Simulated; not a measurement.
# Gd2Sb2, PBE +U: a self-consistent calculation at fixed positions

Program: an electronic-structure code (development build), plane waves with its own PAW datasets. The cell matches entry 9008639 of the Crystallography Open Database, at 0.999 times its volume per atom.

## Input

Lengths are in Å, energies in eV and positions fractional. Keys for the starting density, mixing and convergence are left out.

```yaml
crystal:
  lattice:
    - [3.10768648, 6.21537296, 3.10768648]
    - [3.10768648, 0.0, 3.10768648]
    - [-3.10768648, 0.0, 3.10768648]
  atoms:
    - { symbol: Gd, position: [0.0, 0.0, 0.0], spin: 7.0 }
    - { symbol: Gd, position: [0.5, 0.0, 0.5], spin: -7.0 }
    - { symbol: Sb, position: [0.0, 0.5, 0.5] }
    - { symbol: Sb, position: [0.5, 0.5, 0.0] }
kpoints:
  mp_grid: { grid: [3, 5, 4], shift: [0.0, 0.5, 0.0] }
magnetization:
  spin_polarized: true
scf:
  occupations: { method: fermi_dirac }
hamiltonian:
  pseudopotentials: { kind: paw }
  xc: pbe
  hubbard:
    projectors: all-electron-ortho-atomic
    sites: [{ species: Gd, l: f, u_eff: 4.14 }]
basis:
  ecutwfc: 420
```

## Result

- Free energy: -31637.7444 eV per cell, -7909.4361 eV per atom (its zero depends on the PAW datasets)
- Energy extrapolated to zero smearing: -31637.7296 eV per cell
- Valence electrons: 66
- k-points at the start of the run: 24
- Spin: collinear
- Total spin moment of the cell: about 0.0 μB

Electrons near each atom are the smooth valence density's integral over a sphere (radii in Å: Gd 1.40, Sb 1.40). The spheres may overlap, only waves up to 11 Å⁻¹ are summed, and the values aren't ionic charges. The spin moments are the program's own, from other spheres that don't overlap.

| Atom | Electrons | Spin moment, μB |
|---|---|---|
| Gd 1 | 15.65 | 7.06 |
| Gd 2 | 15.65 | -7.06 |
| Sb 3 | 13.31 | -0.03 |
| Sb 4 | 13.31 | 0.03 |

Long-wave Fourier components of the smooth valence density, as its integral over the cell times exp(-iG·r), in electrons:

| h k l | d, Å | Re | Im |
|---|---|---|---|
| 1 0 -1 | 3.588 | 3.24 | 0.00 |
| 2 1 0 | 3.588 | 3.25 | 0.00 |
| 0 1 0 | 3.588 | 3.25 | 0.00 |
| 1 0 1 | 3.588 | 3.24 | 0.00 |
| 1 1 1 | 3.108 | 39.6 | 0.00 |
| 1 1 -1 | 3.108 | 39.6 | 0.00 |
| 2 0 0 | 3.108 | 39.6 | 0.00 |
| 0 0 2 | 2.197 | 27.9 | 0.00 |
| 1 -1 -1 | 2.197 | 27.9 | 0.00 |
| 2 2 0 | 2.197 | 27.9 | 0.00 |
| 3 1 1 | 2.197 | 27.9 | 0.00 |
| 3 1 -1 | 2.197 | 27.9 | 0.00 |
| 1 -1 1 | 2.197 | 27.9 | 0.00 |
| 3 0 -1 | 1.874 | 1.08 | 0.00 |

This state isn't known to be the ground state.
